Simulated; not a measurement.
# AsYb2, PBEsol: a self-consistent calculation at fixed positions

Program: an electronic-structure code (development build), plane waves with its own PAW datasets. The cell is a known structure type with other elements put in, then strained and with its atoms displaced. It was generated, and needn't be a real material.

## Input

Lengths are in Å, energies in eV and positions fractional. Keys for the starting density, mixing and convergence are left out.

```yaml
crystal:
  lattice:
    - [-0.00067, 3.748846, 0.032603]
    - [3.585934, -0.00067, -0.020687]
    - [1.820423, 1.83029, -5.064606]
  atoms:
    - { symbol: As, position: [0.056999, 0.941419, 0.962373] }
    - { symbol: Yb, position: [0.343824, 0.335419, 0.373698] }
    - { symbol: Yb, position: [0.679577, 0.653695, 0.689055] }
kpoints:
  mp_grid: { grid: [5, 5, 4], shift: [0.0, 0.5, 0.5] }
magnetization:
  spin_polarized: false
scf:
  occupations: { method: gaussian, width: 0.1839 }
  lower_state_search: "off"
hamiltonian:
  pseudopotentials: { kind: paw }
  xc: pbesol
basis:
  ecutwfc: 420
```

## Result

- Free energy: -32167.3056 eV per cell, -10722.4352 eV per atom (its zero depends on the PAW datasets)
- Energy extrapolated to zero smearing: -32167.2744 eV per cell
- Valence electrons: 63
- k-points at the start of the run: 50
- Spin: not polarised

Electrons near each atom are the smooth valence density's integral over a sphere (radii in Å: As 1.40, Yb 1.40). The spheres may overlap, only waves up to 11 Å⁻¹ are summed, and the values aren't ionic charges.

| Atom | Electrons |
|---|---|
| As 1 | 14.11 |
| Yb 2 | 22.19 |
| Yb 3 | 22.28 |

Long-wave Fourier components of the smooth valence density, as its integral over the cell times exp(-iG·r), in electrons:

| h k l | d, Å | Re | Im |
|---|---|---|---|
| 0 0 1 | 5.070 | -9.56 | 7.49 |
| 1 0 0 | 3.536 | -7.18 | -2.62 |
| 1 0 1 | 3.496 | -4.69 | 3.00 |
| 0 1 1 | 3.393 | -5.15 | 8.57 |
| 0 1 0 | 3.369 | -8.76 | 3.30 |
| 1 -1 0 | 2.591 | 36.3 | -9.17 |
| 1 1 1 | 2.591 | 37.6 | -4.75 |
| 0 0 2 | 2.535 | -3.00 | 8.58 |
| 1 0 -1 | 2.532 | 36.4 | -1.35 |
| 1 0 2 | 2.489 | 34.4 | -12.0 |
| 0 1 2 | 2.473 | 32.4 | -3.54 |
| 0 1 -1 | 2.446 | 36.4 | 7.73 |
| 1 -1 -1 | 2.326 | -11.6 | -8.16 |
| 1 1 0 | 2.311 | -4.54 | 0.57 |

This state isn't known to be the ground state.
